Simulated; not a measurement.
# Ge3LaIr, PBE: a self-consistent calculation at fixed positions

Program: an electronic-structure code (development build), plane waves with its own PAW datasets. The cell is a known structure type with other elements put in, then strained and with its atoms displaced. It was generated, and needn't be a real material.

## Input

Lengths are in Å, energies in eV and positions fractional. Keys for the starting density, mixing and convergence are left out.

```yaml
crystal:
  lattice:
    - [0.008674, 4.231087, -0.092597]
    - [4.273032, 0.008674, 0.046918]
    - [2.087634, 2.224915, -5.097264]
  atoms:
    - { symbol: Ge, position: [0.76702, 0.766703, 0.471955] }
    - { symbol: La, position: [0.324415, 0.330381, 0.33299] }
    - { symbol: Ge, position: [0.603995, 0.084291, 0.799184] }
    - { symbol: Ge, position: [0.107861, 0.597013, 0.797664] }
    - { symbol: Ir, position: [0.008862, 0.001902, 0.985759] }
kpoints:
  mp_grid: { grid: [5, 5, 4], shift: [0.0, 0.0, 0.0] }
magnetization:
  spin_polarized: false
scf:
  occupations: { method: cold, width: 0.0148 }
  lower_state_search: "off"
hamiltonian:
  pseudopotentials: { kind: paw }
  xc: pbe
basis:
  ecutwfc: 420
```

## Result

- Free energy: -31073.1655 eV per cell, -6214.6331 eV per atom (its zero depends on the PAW datasets)
- Energy extrapolated to zero smearing: -31073.1655 eV per cell
- Valence electrons: 70
- k-points at the start of the run: 51
- Spin: not polarised

Electrons near each atom are the smooth valence density's integral over a sphere (radii in Å: Ge 1.40, La 1.40, Ir 1.40). The spheres may overlap, only waves up to 11 Å⁻¹ are summed, and the values aren't ionic charges.

| Atom | Electrons |
|---|---|
| Ge 1 | 13.25 |
| La 2 | 8.32 |
| Ge 3 | 13.49 |
| Ge 4 | 13.43 |
| Ir 5 | 16.50 |

Long-wave Fourier components of the smooth valence density, as its integral over the cell times exp(-iG·r), in electrons:

| h k l | d, Å | Re | Im |
|---|---|---|---|
| 0 0 1 | 5.070 | 5.54 | 15.6 |
| 0 1 0 | 3.968 | 11.2 | 6.42 |
| 1 0 1 | 3.963 | 10.1 | -5.82 |
| 0 1 1 | 3.907 | 9.61 | -4.45 |
| 1 0 0 | 3.845 | 10.7 | 4.88 |
| 1 1 1 | 3.012 | 4.33 | -0.43 |
| 1 -1 0 | 2.998 | 4.36 | 1.55 |
| 1 0 2 | 2.697 | 9.92 | 10.1 |
| 0 1 -1 | 2.679 | 10.2 | -9.77 |
| 1 -1 1 | 2.634 | -8.58 | -20.3 |
| 0 1 2 | 2.623 | 8.83 | 9.99 |
| 1 1 2 | 2.607 | -6.40 | -20.0 |
| 1 0 -1 | 2.587 | 8.52 | -9.49 |
| 1 1 0 | 2.573 | -7.66 | 20.2 |

This state isn't known to be the ground state.
